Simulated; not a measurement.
# BeCaF6, a composed functional: a self-consistent calculation at fixed positions

Program: an electronic-structure code (development build), plane waves with its own PAW datasets. The cell is a known structure type with other elements put in, at an estimated volume, with no exact symmetry. It was generated, and needn't be a real material.

## Input

Lengths are in Å, energies in eV and positions fractional. Keys for the starting density, mixing and convergence are left out.

```yaml
crystal:
  lattice:
    - [2.75261436, 4.66240878, -0.07933431]
    - [-2.63747557, 4.59593353, -0.01289953]
    - [-0.09711567, -3.13319488, 4.70038105]
  atoms:
    - { symbol: Be, position: [0.973967, 0.005625, 0.969621] }
    - { symbol: Ca, position: [0.449422, 0.504249, 0.482379] }
    - { symbol: F, position: [0.211786, 0.639121, 0.774961] }
    - { symbol: F, position: [0.947173, 0.220509, 0.808659] }
    - { symbol: F, position: [0.611134, 0.94843, 0.786309] }
    - { symbol: F, position: [0.79333, 0.346604, 0.228904] }
    - { symbol: F, position: [0.061105, 0.780751, 0.242557] }
    - { symbol: F, position: [0.342472, 0.088735, 0.220821] }
kpoints:
  mp_grid: { grid: [4, 4, 4], shift: [0.0, 0.5, 0.5] }
magnetization:
  spin_polarized: false
scf:
  occupations: { method: fermi_dirac }
  lower_state_search: "off"
hamiltonian:
  pseudopotentials: { kind: paw }
  xc: { exchange: rpbe, correlation: lyp }
basis:
  ecutwfc: 420
```

## Result

- Free energy: -6787.1146 eV per cell, -848.3893 eV per atom (its zero depends on the PAW datasets)
- Energy extrapolated to zero smearing: -6786.8906 eV per cell
- Valence electrons: 54
- k-points at the start of the run: 32
- Spin: not polarised

Electrons near each atom are the smooth valence density's integral over a sphere (radii in Å: Be 1.31, Ca 1.40, F 0.96). The spheres may overlap, only waves up to 11 Å⁻¹ are summed, and the values aren't ionic charges.

| Atom | Electrons |
|---|---|
| Be 1 | 2.60 |
| Ca 2 | 8.54 |
| F 3 | 6.59 |
| F 4 | 6.60 |
| F 5 | 6.58 |
| F 6 | 6.54 |
| F 7 | 6.58 |
| F 8 | 6.59 |

Long-wave Fourier components of the smooth valence density, as its integral over the cell times exp(-iG·r), in electrons:

| h k l | d, Å | Re | Im |
|---|---|---|---|
| 0 0 1 | 4.668 | 0.61 | -1.12 |
| 1 1 -1 | 4.420 | -1.93 | -1.98 |
| 1 0 0 | 4.419 | 0.73 | -3.71 |
| 0 1 0 | 4.391 | -0.27 | -1.48 |
| 1 0 -1 | 3.964 | 9.65 | 3.53 |
| 0 1 -1 | 3.829 | 11.8 | -3.00 |
| 1 1 0 | 3.826 | 9.54 | 1.72 |
| 1 1 -2 | 2.819 | 4.06 | -1.70 |
| 0 1 1 | 2.803 | 4.39 | -1.20 |
| 1 0 1 | 2.768 | 4.89 | 1.25 |
| 2 1 -1 | 2.706 | -11.0 | 0.21 |
| 1 -1 0 | 2.694 | -8.79 | 1.69 |
| 1 2 -1 | 2.649 | -6.62 | -0.28 |
| 1 0 -2 | 2.441 | -7.45 | -0.86 |

This state isn't known to be the ground state.
